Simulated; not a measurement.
# PbNiO3, a composed functional: a self-consistent calculation at fixed positions

Program: an electronic-structure code (development build), plane waves with its own PAW datasets. The cell is a known structure type with other elements put in, at an estimated volume. It was generated, and needn't be a real material.

## Input

Lengths are in Å, energies in eV and positions fractional. Keys for the starting density, mixing and convergence are left out.

```yaml
crystal:
  lattice:
    - [3.84893164, 0.0, 0.0]
    - [0.0, 3.84893164, 0.0]
    - [0.0, 0.0, 3.98042829]
  atoms:
    - { symbol: Pb, position: [0.0, 0.0, 0.0] }
    - { symbol: Ni, position: [0.5, 0.5, 0.5284], spin: 2.0 }
    - { symbol: O, position: [0.5, 0.5, 0.084] }
    - { symbol: O, position: [0.5, 0.0, 0.582] }
    - { symbol: O, position: [0.0, 0.5, 0.582] }
kpoints:
  mp_grid: { grid: [5, 5, 5], shift: [0, 0, 0] }
magnetization:
  spin_polarized: true
scf:
  occupations: { method: fermi_dirac }
hamiltonian:
  pseudopotentials: { kind: paw }
  xc:
    exchange: pbe
    correlation: pbe
    exx: [{ coeff: 0.237, omega: 0.865 }, { coeff: 0.04 }]
basis:
  ecutwfc: 420
```

## Result

- Free energy: -19444.0998 eV per cell, -3888.8200 eV per atom (its zero depends on the PAW datasets)
- Energy extrapolated to zero smearing: -19444.0708 eV per cell
- Valence electrons: 50
- k-points at the start of the run: 18
- Spin: collinear
- Total spin moment of the cell: about 0.3 μB

Electrons near each atom are the smooth valence density's integral over a sphere (radii in Å: Pb 1.40, Ni 1.38, O 0.95). The spheres may overlap, only waves up to 11 Å⁻¹ are summed, and the values aren't ionic charges. The spin moments are the program's own, from other spheres that don't overlap.

| Atom | Electrons | Spin moment, μB |
|---|---|---|
| Pb 1 | 11.70 | -0.05 |
| Ni 2 | 18.48 | 0.83 |
| O 3 | 5.62 | -0.20 |
| O 4 | 5.61 | -0.17 |
| O 5 | 5.61 | -0.17 |

Long-wave Fourier components of the smooth valence density, as the integral over the cell of the density times exp(-iG·r), in electrons:

| h k l | d, Å | Re | Im |
|---|---|---|---|
| 0 0 1 | 3.980 | -9.75 | 5.06 |
| 0 1 0 | 3.849 | -10.6 | 0.00 |
| 1 0 0 | 3.849 | -10.6 | 0.00 |
| 0 1 1 | 2.767 | 15.8 | -0.13 |
| 0 1 -1 | 2.767 | 15.8 | 0.13 |
| 1 0 1 | 2.767 | 15.8 | -0.13 |
| 1 0 -1 | 2.767 | 15.8 | 0.13 |
| 1 1 0 | 2.722 | 15.2 | 0.00 |
| 1 -1 0 | 2.722 | 15.2 | 0.00 |
| 1 1 1 | 2.247 | 3.05 | -3.21 |
| 1 1 -1 | 2.247 | 3.05 | 3.21 |
| 1 -1 1 | 2.247 | 3.05 | -3.21 |
| 1 -1 -1 | 2.247 | 3.05 | 3.21 |
| 0 0 2 | 1.990 | 18.5 | -11.3 |

This state isn't known to be the ground state.
